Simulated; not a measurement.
# O6Cd2Ni2, r2SCAN: a self-consistent calculation at fixed positions

Program: an electronic-structure code (development build), plane waves with its own PAW datasets. The cell is a slab in vacuum. It was generated, and needn't be a real material.

## Input

Lengths are in Å, energies in eV and positions fractional. Keys for the starting density, mixing and convergence are left out.

```yaml
crystal:
  lattice:
    - [4.963655, 0.0, 0.0]
    - [-0.078599, -5.474009, 0.0]
    - [0.0, 0.0, 24.1811016]
  atoms:
    - { symbol: O, position: [0.833875, 0.296589, 0.38555713] }
    - { symbol: O, position: [0.328971, 0.70815, 0.54794551] }
    - { symbol: Cd, position: [0.805448, 0.980097, 0.35151418] }
    - { symbol: Cd, position: [0.333644, 0.386041, 0.53142594] }
    - { symbol: O, position: [0.114586, 0.12491, 0.49097164] }
    - { symbol: O, position: [0.603443, 0.579728, 0.64848582] }
    - { symbol: O, position: [0.149587, 0.82596, 0.38480962] }
    - { symbol: O, position: [0.651954, 0.257362, 0.54285784] }
    - { symbol: Ni, position: [0.358317, 0.461893, 0.36742117] }
    - { symbol: Ni, position: [0.835107, 0.889444, 0.53146093] }
kpoints:
  mp_grid: { grid: [4, 4, 1], shift: [0.0, 0.5, 0.0] }
magnetization:
  spin_polarized: false
scf:
  occupations: { method: fermi_dirac }
  lower_state_search: "off"
hamiltonian:
  pseudopotentials: { kind: paw }
  xc: r2scan
efield:
  axis: 3
  dipole_correction: true
  amplitude: -0.202
basis:
  ecutwfc: 500
```

## Result

- Free energy: -31608.2452 eV per cell, -3160.8245 eV per atom (its zero depends on the PAW datasets)
- Energy extrapolated to zero smearing: -31607.8371 eV per cell
- Valence electrons: 112
- k-points at the start of the run: 8
- Spin: not polarised

Electrons near each atom are the smooth valence density's integral over a sphere (radii in Å: O 0.95, Cd 1.40, Ni 1.38). The spheres may overlap, only waves up to 11 Å⁻¹ are summed, and the values aren't ionic charges.

| Atom | Electrons |
|---|---|
| O 1 | 5.45 |
| O 2 | 5.51 |
| Cd 3 | 18.86 |
| Cd 4 | 19.71 |
| O 5 | 5.40 |
| O 6 | 5.09 |
| O 7 | 5.39 |
| O 8 | 5.57 |
| Ni 9 | 16.66 |
| Ni 10 | 16.70 |

Long-wave Fourier components of the smooth valence density, as its integral over the cell times exp(-iG·r), in electrons:

| h k l | d, Å | Re | Im |
|---|---|---|---|
| 0 0 1 | 24.181 | -90.9 | -21.7 |
| 0 0 2 | 12.091 | 42.4 | 22.3 |
| 0 0 3 | 8.060 | 0.38 | 3.18 |
| 0 0 4 | 6.045 | -12.5 | -40.0 |
| 0 1 0 | 5.474 | -0.77 | -4.58 |
| 0 1 1 | 5.339 | -2.86 | -2.20 |
| 0 1 -1 | 5.339 | 4.32 | 12.5 |
| 0 1 2 | 4.987 | 5.02 | 1.45 |
| 0 1 -2 | 4.987 | -4.67 | -13.8 |
| 1 0 0 | 4.963 | -4.46 | 2.12 |
| 1 0 1 | 4.862 | 4.38 | -5.09 |
| 1 0 -1 | 4.862 | 1.73 | 8.08 |
| 0 0 5 | 4.836 | -5.54 | 65.9 |
| 1 0 2 | 4.591 | -0.08 | 0.63 |

This state isn't known to be the ground state.
